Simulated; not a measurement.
# Cu2Ni2, PBE: a self-consistent calculation at fixed positions

Program: an electronic-structure code (development build), plane waves with its own PAW datasets. The cell is a known structure type with other elements put in, then strained and with its atoms displaced. It was generated, and needn't be a real material.

## Input

Lengths are in Å, energies in eV and positions fractional. Keys for the starting density, mixing and convergence are left out.

```yaml
crystal:
  lattice:
    - [3.704862, 0.077249, -0.005213]
    - [-1.785531, 3.132005, 0.007092]
    - [-0.00652, 0.006477, 4.647813]
  atoms:
    - { symbol: Cu, position: [0.325124, 0.674213, 0.240358] }
    - { symbol: Cu, position: [0.679313, 0.342661, 0.747723] }
    - { symbol: Ni, position: [0.995405, 0.971762, 0.978744] }
    - { symbol: Ni, position: [0.995678, 0.009078, 0.49298] }
kpoints:
  mp_grid: { grid: [6, 6, 4], shift: [0.5, 0.5, 0.0] }
magnetization:
  spin_polarized: false
scf:
  occupations: { method: fermi_dirac }
  lower_state_search: "off"
hamiltonian:
  pseudopotentials: { kind: paw }
  xc: pbe
basis:
  ecutwfc: 420
```

## Result

- Free energy: -24927.4770 eV per cell, -6231.8693 eV per atom (its zero depends on the PAW datasets)
- Energy extrapolated to zero smearing: -24927.3743 eV per cell
- Valence electrons: 74
- k-points at the start of the run: 72
- Spin: not polarised

Electrons near each atom are the smooth valence density's integral over a sphere (radii in Å: Cu 1.40, Ni 1.38). The spheres may overlap, only waves up to 11 Å⁻¹ are summed, and the values aren't ionic charges.

| Atom | Electrons |
|---|---|
| Cu 1 | 18.64 |
| Cu 2 | 18.72 |
| Ni 3 | 17.87 |
| Ni 4 | 17.81 |

Long-wave Fourier components of the smooth valence density, as its integral over the cell times exp(-iG·r), in electrons:

| h k l | d, Å | Re | Im |
|---|---|---|---|
| 0 0 1 | 4.648 | 0.65 | 1.45 |
| 1 0 0 | 3.257 | 14.9 | 0.98 |
| 0 1 0 | 3.168 | 12.6 | 2.48 |
| 1 -1 0 | 3.140 | 11.2 | -1.54 |
| 1 0 -1 | 2.668 | 24.2 | -2.37 |
| 1 0 1 | 2.666 | -24.9 | 0.59 |
| 0 1 1 | 2.622 | 22.5 | 3.67 |
| 0 1 -1 | 2.615 | -23.5 | 3.97 |
| 1 -1 -1 | 2.607 | -23.4 | -4.07 |
| 1 -1 1 | 2.597 | 22.2 | -0.09 |
| 0 0 2 | 2.324 | -2.24 | 2.24 |
| 1 0 -2 | 1.893 | 30.1 | -3.89 |
| 1 0 2 | 1.891 | 28.1 | 4.59 |
| 0 1 2 | 1.877 | 30.6 | 4.82 |

This state isn't known to be the ground state.
